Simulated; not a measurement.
# Na4HgP2, PBE: a self-consistent calculation at fixed positions

Program: an electronic-structure code (development build), plane waves with its own PAW datasets. The cell is strained, with displaced atoms. It was generated, and needn't be a real material.

## Input

Lengths are in Å, energies in eV and positions fractional. Keys for the starting density, mixing and convergence are left out.

```yaml
crystal:
  lattice:
    - [5.116124, -0.00541, 0.026248]
    - [-2.562747, 4.283469, 0.049739]
    - [0.047581, -2.730894, 8.42286]
  atoms:
    - { symbol: Na, position: [0.224869, 0.430977, 0.606623] }
    - { symbol: Na, position: [0.789609, 0.580368, 0.378697] }
    - { symbol: Hg, position: [0.992454, 0.999494, 0.000183] }
    - { symbol: P, position: [0.128003, 0.227694, 0.274688] }
    - { symbol: P, position: [0.935741, 0.864863, 0.725329] }
    - { symbol: Na, position: [0.399021, 0.807347, 0.218012] }
    - { symbol: Na, position: [0.613874, 0.18698, 0.786835] }
kpoints:
  mp_grid: { grid: [4, 5, 2], shift: [0.0, 0.0, 0.0] }
magnetization:
  spin_polarized: false
scf:
  occupations: { method: fermi_dirac }
  lower_state_search: "off"
hamiltonian:
  pseudopotentials: { kind: paw }
  xc: pbe
basis:
  ecutwfc: 420
```

## Result

- Free energy: -21272.8691 eV per cell, -3038.9813 eV per atom (its zero depends on the PAW datasets)
- Energy extrapolated to zero smearing: -21272.8683 eV per cell
- Valence electrons: 66
- k-points at the start of the run: 22
- Spin: not polarised

Electrons near each atom are the smooth valence density's integral over a sphere (radii in Å: Na 1.40, Hg 1.40, P 1.39). The spheres may overlap, only waves up to 11 Å⁻¹ are summed, and the values aren't ionic charges.

| Atom | Electrons |
|---|---|
| Na 1 | 8.28 |
| Na 2 | 8.27 |
| Hg 3 | 18.79 |
| P 4 | 4.53 |
| P 5 | 4.52 |
| Na 6 | 8.30 |
| Na 7 | 8.28 |

Long-wave Fourier components of the smooth valence density, as its integral over the cell times exp(-iG·r), in electrons:

| h k l | d, Å | Re | Im |
|---|---|---|---|
| 0 0 1 | 8.462 | 8.10 | -0.66 |
| 1 0 0 | 4.340 | 12.3 | 0.01 |
| 1 -1 0 | 4.336 | 12.2 | 1.94 |
| 0 0 2 | 4.231 | -2.31 | 0.58 |
| 0 1 -1 | 4.200 | 13.8 | -2.29 |
| 1 -1 1 | 4.146 | 9.70 | 0.10 |
| 1 0 -1 | 4.116 | 12.7 | 1.12 |
| 0 1 0 | 4.091 | 9.95 | -0.15 |
| 1 0 1 | 3.650 | 6.66 | 1.99 |
| 1 -1 -1 | 3.624 | 7.62 | 0.42 |
| 0 1 -2 | 3.501 | 5.14 | -0.05 |
| 0 1 1 | 3.320 | 36.4 | 1.46 |
| 1 -1 2 | 3.313 | 36.5 | 0.07 |
| 1 0 -2 | 3.281 | 36.2 | -0.52 |

This state isn't known to be the ground state.
